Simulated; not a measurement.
# Ir3Hf, LDA: a self-consistent calculation at fixed positions

Program: an electronic-structure code (development build), plane waves with its own PAW datasets. The cell matches entry 1522740 of the Crystallography Open Database, at 1.047 times its volume per atom.

## Input

Lengths are in Å, energies in eV and positions fractional. Keys for the starting density, mixing and convergence are left out.

```yaml
crystal:
  lattice:
    - [3.9869722, 0.0, 0.0]
    - [0.0, 3.9869722, 0.0]
    - [0.0, 0.0, 3.9869722]
  atoms:
    - { symbol: Ir, position: [0.0, 0.5, 0.5], spin: 1, spin_axis: [-0.09748, -0.83754, -0.53761] }
    - { symbol: Ir, position: [0.5, 0.0, 0.5], spin: 1, spin_axis: [0.78642, -0.31529, 0.53117] }
    - { symbol: Ir, position: [0.5, 0.5, 0.0], spin: 1, spin_axis: [0.73344, -0.32148, 0.59893] }
    - { symbol: Hf, position: [0.0, 0.0, 0.0] }
kpoints:
  mp_grid: { grid: [5, 5, 5], shift: [0.0, 0.0, 0.0] }
magnetization:
  noncollinear: true
  spin_orbit: false
scf:
  occupations: { method: fermi_dirac, width: 0.1019 }
hamiltonian:
  pseudopotentials: { kind: paw }
  xc: lda
basis:
  ecutwfc: 420
```

## Result

- Free energy: -50470.0331 eV per cell, -12617.5083 eV per atom (its zero depends on the PAW datasets)
- Energy extrapolated to zero smearing: -50469.9894 eV per cell
- Valence electrons: 77
- k-points at the start of the run: 27
- Spin: spinor wavefunctions, with every site's spin moment under 0.01 μB

Electrons near each atom are the smooth valence density's integral over a sphere (radii in Å: Ir 1.40, Hf 1.40). The spheres may overlap, only waves up to 11 Å⁻¹ are summed, and the values aren't ionic charges.

| Atom | Electrons |
|---|---|
| Ir 1 | 16.07 |
| Ir 2 | 16.07 |
| Ir 3 | 16.07 |
| Hf 4 | 24.26 |

Long-wave Fourier components of the smooth valence density, as its integral over the cell times exp(-iG·r), in electrons:

| h k l | d, Å | Re | Im |
|---|---|---|---|
| 0 0 1 | 3.987 | 7.93 | 0.00 |
| 0 1 0 | 3.987 | 7.93 | 0.00 |
| 1 0 0 | 3.987 | 7.93 | 0.00 |
| 0 1 1 | 2.819 | 7.34 | 0.00 |
| 0 1 -1 | 2.819 | 7.34 | 0.00 |
| 1 0 1 | 2.819 | 7.34 | 0.00 |
| 1 0 -1 | 2.819 | 7.34 | 0.00 |
| 1 1 0 | 2.819 | 7.34 | 0.00 |
| 1 -1 0 | 2.819 | 7.34 | 0.00 |
| 1 1 1 | 2.302 | 35.5 | 0.00 |
| 1 1 -1 | 2.302 | 35.5 | 0.00 |
| 1 -1 1 | 2.302 | 35.5 | 0.00 |
| 1 -1 -1 | 2.302 | 35.5 | 0.00 |
| 0 0 2 | 1.994 | 28.9 | 0.00 |

This state isn't known to be the ground state.
